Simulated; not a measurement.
# HgC4F6, r2SCAN: a self-consistent calculation at fixed positions

Program: an electronic-structure code (development build), plane waves with its own PAW datasets. The cell is strained, with displaced atoms. It was generated, and needn't be a real material.

## Input

Lengths are in Å, energies in eV and positions fractional. Keys for the starting density, mixing and convergence are left out.

```yaml
crystal:
  lattice:
    - [5.178172, 0.017821, 0.055974]
    - [-1.7476, 5.674933, 0.02994]
    - [-2.155822, -2.381128, 5.62785]
  atoms:
    - { symbol: Hg, position: [0.027876, 0.026123, 0.010491] }
    - { symbol: C, position: [0.220754, 0.131899, 0.802097] }
    - { symbol: C, position: [0.775983, 0.847336, 0.207167] }
    - { symbol: F, position: [0.37882, 0.015552, 0.736262] }
    - { symbol: F, position: [0.644092, 0.990109, 0.261956] }
    - { symbol: C, position: [0.198946, 0.350533, 0.734452] }
    - { symbol: C, position: [0.83423, 0.675924, 0.267459] }
    - { symbol: F, position: [0.338966, 0.417807, 0.628188] }
    - { symbol: F, position: [0.656307, 0.580617, 0.380409] }
    - { symbol: F, position: [0.022006, 0.451331, 0.769012] }
    - { symbol: F, position: [0.006485, 0.543749, 0.22366] }
kpoints:
  mp_grid: { grid: [4, 4, 3], shift: [0.0, 0.5, 0.0] }
magnetization:
  spin_polarized: false
scf:
  occupations: { method: fermi_dirac }
  lower_state_search: "off"
hamiltonian:
  pseudopotentials: { kind: paw }
  xc: r2scan
basis:
  ecutwfc: 500
```

## Result

- Free energy: -19682.5810 eV per cell, -1789.3255 eV per atom (its zero depends on the PAW datasets)
- Energy extrapolated to zero smearing: -19682.5810 eV per cell
- Valence electrons: 78
- k-points at the start of the run: 24
- Spin: not polarised

Electrons near each atom are the smooth valence density's integral over a sphere (radii in Å: Hg 1.40, C 1.06, F 0.96). The spheres may overlap, only waves up to 11 Å⁻¹ are summed, and the values aren't ionic charges.

| Atom | Electrons |
|---|---|
| Hg 1 | 18.68 |
| C 2 | 4.67 |
| C 3 | 5.11 |
| F 4 | 6.88 |
| F 5 | 6.91 |
| C 6 | 6.00 |
| C 7 | 4.99 |
| F 8 | 7.03 |
| F 9 | 6.78 |
| F 10 | 6.93 |
| F 11 | 6.78 |

Long-wave Fourier components of the smooth valence density, as its integral over the cell times exp(-iG·r), in electrons:

| h k l | d, Å | Re | Im |
|---|---|---|---|
| 0 0 1 | 5.671 | 10.0 | -0.94 |
| 0 1 0 | 5.256 | 6.82 | -2.64 |
| 0 1 -1 | 4.889 | 4.04 | -1.53 |
| 1 0 -1 | 4.601 | -4.90 | -1.07 |
| 1 0 0 | 4.477 | 16.4 | -3.53 |
| 1 -1 0 | 4.402 | 16.3 | 1.10 |
| 1 -1 -1 | 3.666 | 7.43 | 0.89 |
| 1 -1 1 | 3.315 | 6.43 | -1.12 |
| 1 1 -1 | 3.289 | 5.42 | -2.73 |
| 0 1 1 | 3.284 | 34.2 | -3.42 |
| 1 0 -2 | 3.060 | 15.3 | 0.69 |
| 0 1 -2 | 3.020 | 14.7 | -0.75 |
| 1 0 1 | 2.952 | 40.6 | -4.23 |
| 1 1 0 | 2.880 | -12.3 | -2.01 |

This state isn't known to be the ground state.
